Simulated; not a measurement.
# Cs2Br6Sn, a composed functional: a self-consistent calculation at fixed positions

Program: an electronic-structure code (development build), plane waves with its own PAW datasets. The cell is a known structure type with other elements put in, at an estimated volume. It was generated, and needn't be a real material.

## Input

Lengths are in Å, energies in eV and positions fractional. Keys for the starting density, mixing and convergence are left out.

```yaml
crystal:
  lattice:
    - [0.0, 5.396699, 5.396699]
    - [5.396699, 0.0, 5.396699]
    - [5.396699, 5.396699, 0.0]
  atoms:
    - { symbol: Cs, position: [0.25, 0.25, 0.25] }
    - { symbol: Cs, position: [0.75, 0.75, 0.75] }
    - { symbol: Br, position: [0.76, 0.24, 0.24] }
    - { symbol: Br, position: [0.24, 0.76, 0.24] }
    - { symbol: Br, position: [0.24, 0.76, 0.76] }
    - { symbol: Br, position: [0.76, 0.24, 0.76] }
    - { symbol: Br, position: [0.24, 0.24, 0.76] }
    - { symbol: Br, position: [0.76, 0.76, 0.24] }
    - { symbol: Sn, position: [0.0, 0.0, 0.0] }
kpoints:
  mp_grid: { grid: [2, 2, 2], shift: [0, 0, 0] }
magnetization:
  spin_polarized: false
scf:
  occupations: { method: fermi_dirac }
hamiltonian:
  pseudopotentials: { kind: paw }
  xc:
    exchange: hjs_pbesol
    correlation: pbesol
    exx: { coeff: 0.186, omega: 0.292 }
basis:
  ecutwfc: 420
```

## Result

The hybrid ran on the mesh above. Its free energy and density were then corrected to a 3×3×3 mesh, by adding the change that a PBEsol run showed between the two meshes.

- Free energy: -33677.6358 eV per cell, -3741.9595 eV per atom (its zero depends on the PAW datasets)
- Valence electrons: 74
- k-points at the start of the run: 3
- Spin: not polarised

Electrons near each atom are the smooth valence density's integral over a sphere (radii in Å: Cs 1.40, Br 1.40, Sn 1.40). The spheres may overlap, only waves up to 11 Å⁻¹ are summed, and the values aren't ionic charges.

| Atom | Electrons |
|---|---|
| Cs 1 | 6.68 |
| Cs 2 | 6.68 |
| Br 3 | 6.10 |
| Br 4 | 6.10 |
| Br 5 | 6.10 |
| Br 6 | 6.10 |
| Br 7 | 6.10 |
| Br 8 | 6.10 |
| Sn 9 | 12.22 |

Long-wave Fourier components of the smooth valence density, as its integral over the cell times exp(-iG·r), in electrons:

| h k l | d, Å | Re | Im |
|---|---|---|---|
| 0 1 0 | 6.232 | 14.0 | 0.00 |
| 1 0 0 | 6.232 | 14.0 | 0.00 |
| 1 1 1 | 6.232 | 14.0 | 0.00 |
| 0 0 1 | 6.232 | 14.0 | 0.00 |
| 0 1 1 | 5.397 | 9.82 | 0.00 |
| 1 0 1 | 5.397 | 9.82 | 0.00 |
| 1 1 0 | 5.397 | 9.82 | 0.00 |
| 1 1 2 | 3.816 | 10.2 | 0.00 |
| 1 2 1 | 3.816 | 10.2 | 0.00 |
| 1 -1 0 | 3.816 | 10.2 | 0.00 |
| 2 1 1 | 3.816 | 10.2 | 0.00 |
| 0 1 -1 | 3.816 | 10.2 | 0.00 |
| 1 0 -1 | 3.816 | 10.2 | 0.00 |
| 0 2 1 | 3.254 | 8.14 | 0.00 |

This state isn't known to be the ground state.
